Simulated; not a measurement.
# Bi2O4BrEr, PBE +U: a self-consistent calculation at fixed positions

Program: an electronic-structure code (development build), plane waves with its own PAW datasets. The cell is strained, with displaced atoms. It was generated, and needn't be a real material.

## Input

Lengths are in Å, energies in eV and positions fractional. Keys for the starting density, mixing and convergence are left out.

```yaml
crystal:
  lattice:
    - [4.046921, -0.073514, -0.079407]
    - [-0.073514, 4.012052, 0.020246]
    - [-0.188076, 0.047954, 9.220233]
  atoms:
    - { symbol: Bi, position: [0.541098, 0.513362, 0.734349] }
    - { symbol: Bi, position: [0.468765, 0.540813, 0.272592] }
    - { symbol: O, position: [0.495278, 0.982934, 0.851657] }
    - { symbol: O, position: [0.011884, 0.525709, 0.867597] }
    - { symbol: O, position: [0.500234, 0.026244, 0.159234] }
    - { symbol: O, position: [0.971902, 0.492591, 0.149704] }
    - { symbol: Br, position: [0.993647, 0.972945, 0.488674] }
    - { symbol: Er, position: [0.017491, 0.033421, 0.999358] }
kpoints:
  mp_grid: { grid: [5, 5, 2], shift: [0.0, 0.0, 0.0] }
magnetization:
  spin_polarized: true
scf:
  occupations: { method: fermi_dirac }
hamiltonian:
  pseudopotentials: { kind: paw }
  xc: pbe
  hubbard:
    projectors: all-electron-ortho-atomic
    sites: [{ species: Er, l: f, u_eff: 5.48 }]
    double_counting: amf
basis:
  ecutwfc: 420
```

## Result

- Free energy: -41942.5144 eV per cell, -5242.8143 eV per atom (its zero depends on the PAW datasets)
- Energy extrapolated to zero smearing: -41942.5140 eV per cell
- Valence electrons: 83
- k-points at the start of the run: 26
- Spin: collinear
- Total spin moment of the cell: about 1.0 μB

Electrons near each atom are the smooth valence density's integral over a sphere (radii in Å: Bi 1.40, O 0.95, Br 1.40, Er 1.40). The spheres may overlap, only waves up to 11 Å⁻¹ are summed, and the values aren't ionic charges. The spin moments are the program's own, from other spheres that don't overlap.

| Atom | Electrons | Spin moment, μB |
|---|---|---|
| Bi 1 | 12.62 | 0.00 |
| Bi 2 | 12.65 | 0.00 |
| O 3 | 5.64 | 0.00 |
| O 4 | 5.65 | 0.00 |
| O 5 | 5.64 | 0.00 |
| O 6 | 5.63 | 0.00 |
| Br 7 | 6.05 | 0.00 |
| Er 8 | 19.76 | 0.99 |

Eigenvalues of the Hubbard occupation matrices (spin up; spin down):

- Er 8 4f: 0.01 1.00 1.00 1.00 1.00 1.00 1.00; 0.01 0.02 1.00 1.00 1.00 1.00 1.00

Long-wave Fourier components of the smooth valence density, as its integral over the cell times exp(-iG·r), in electrons:

| h k l | d, Å | Re | Im |
|---|---|---|---|
| 0 0 1 | 9.214 | 25.1 | -0.98 |
| 0 0 2 | 4.607 | -4.55 | 2.24 |
| 1 0 0 | 4.043 | 1.53 | -0.69 |
| 0 1 0 | 4.010 | 1.10 | 0.89 |
| 1 0 -1 | 3.757 | 18.2 | -1.49 |
| 0 1 1 | 3.689 | 13.3 | -4.45 |
| 0 1 -1 | 3.665 | 13.8 | -3.86 |
| 1 0 1 | 3.649 | 12.0 | -1.92 |
| 1 0 -2 | 3.100 | 32.3 | -2.02 |
| 0 0 3 | 3.071 | 0.46 | 1.41 |
| 0 1 2 | 3.039 | 28.2 | -4.88 |
| 0 1 -2 | 3.011 | 33.1 | -4.86 |
| 1 0 2 | 2.981 | 35.2 | -2.22 |
| 1 -1 0 | 2.900 | 13.2 | 1.69 |

This state isn't known to be the ground state. An open f shell has many self-consistent states, and a run often ends in a higher one.
